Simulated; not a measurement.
# NiF3, r2SCAN +U: a self-consistent calculation at fixed positions

Program: an electronic-structure code (development build), plane waves with its own PAW datasets. The cell is a crystal's, with a point defect. It was generated, and needn't be a real material.

## Input

Lengths are in Å, energies in eV and positions fractional. Keys for the starting density, mixing and convergence are left out.

```yaml
crystal:
  lattice:
    - [3.894899, 0.016531, 0.021366]
    - [0.016531, 3.929914, -0.012801]
    - [0.021366, -0.012801, 3.87365]
  atoms:
    - { symbol: Ni, position: [0.553752, 0.511303, 0.507516] }
    - { symbol: F, position: [0.525803, 0.460599, 0.017891] }
    - { symbol: F, position: [0.046169, 0.509686, 0.506823] }
    - { symbol: F, position: [0.460977, 0.983907, 0.48907] }
kpoints:
  mp_grid: { grid: [5, 5, 5], shift: [0.5, 0.5, 0.0] }
magnetization:
  spin_polarized: false
scf:
  occupations: { method: fermi_dirac }
  lower_state_search: "off"
hamiltonian:
  pseudopotentials: { kind: paw }
  xc: r2scan
  hubbard:
    projectors: all-electron-ortho-atomic
    sites: [{ species: Ni, l: d, u_eff: 1.5 }]
basis:
  ecutwfc: 500
```

## Result

- Free energy: -8271.4758 eV per cell, -2067.8690 eV per atom (its zero depends on the PAW datasets)
- Energy extrapolated to zero smearing: -8271.4397 eV per cell
- Valence electrons: 39
- k-points at the start of the run: 63
- Spin: not polarised

Electrons near each atom are the smooth valence density's integral over a sphere (radii in Å: Ni 1.38, F 0.96). The spheres may overlap, only waves up to 11 Å⁻¹ are summed, and the values aren't ionic charges.

| Atom | Electrons |
|---|---|
| Ni 1 | 17.72 |
| F 2 | 6.66 |
| F 3 | 6.68 |
| F 4 | 6.64 |

Eigenvalues of the Hubbard occupation matrices (for one spin):

- Ni 1 3d: 0.49 0.54 0.99 0.99 1.00

Long-wave Fourier components of the smooth valence density, as its integral over the cell times exp(-iG·r), in electrons:

| h k l | d, Å | Re | Im |
|---|---|---|---|
| 0 1 0 | 3.930 | -20.5 | 0.55 |
| 1 0 0 | 3.895 | -19.8 | 2.59 |
| 0 0 1 | 3.873 | -20.6 | -0.16 |
| 1 1 0 | 2.778 | 7.10 | -4.66 |
| 0 1 -1 | 2.768 | 7.90 | -2.43 |
| 1 0 1 | 2.762 | 6.82 | -0.09 |
| 1 -1 0 | 2.755 | 6.83 | -4.97 |
| 0 1 1 | 2.749 | 7.55 | -3.64 |
| 1 0 -1 | 2.731 | 7.03 | -1.23 |
| 1 1 1 | 2.261 | 2.45 | 5.00 |
| 1 -1 1 | 2.258 | 1.68 | 1.02 |
| 1 1 -1 | 2.254 | 2.25 | 4.80 |
| 1 -1 -1 | 2.232 | 1.91 | 0.68 |
| 0 2 0 | 1.965 | 21.3 | 0.69 |

This state isn't known to be the ground state.
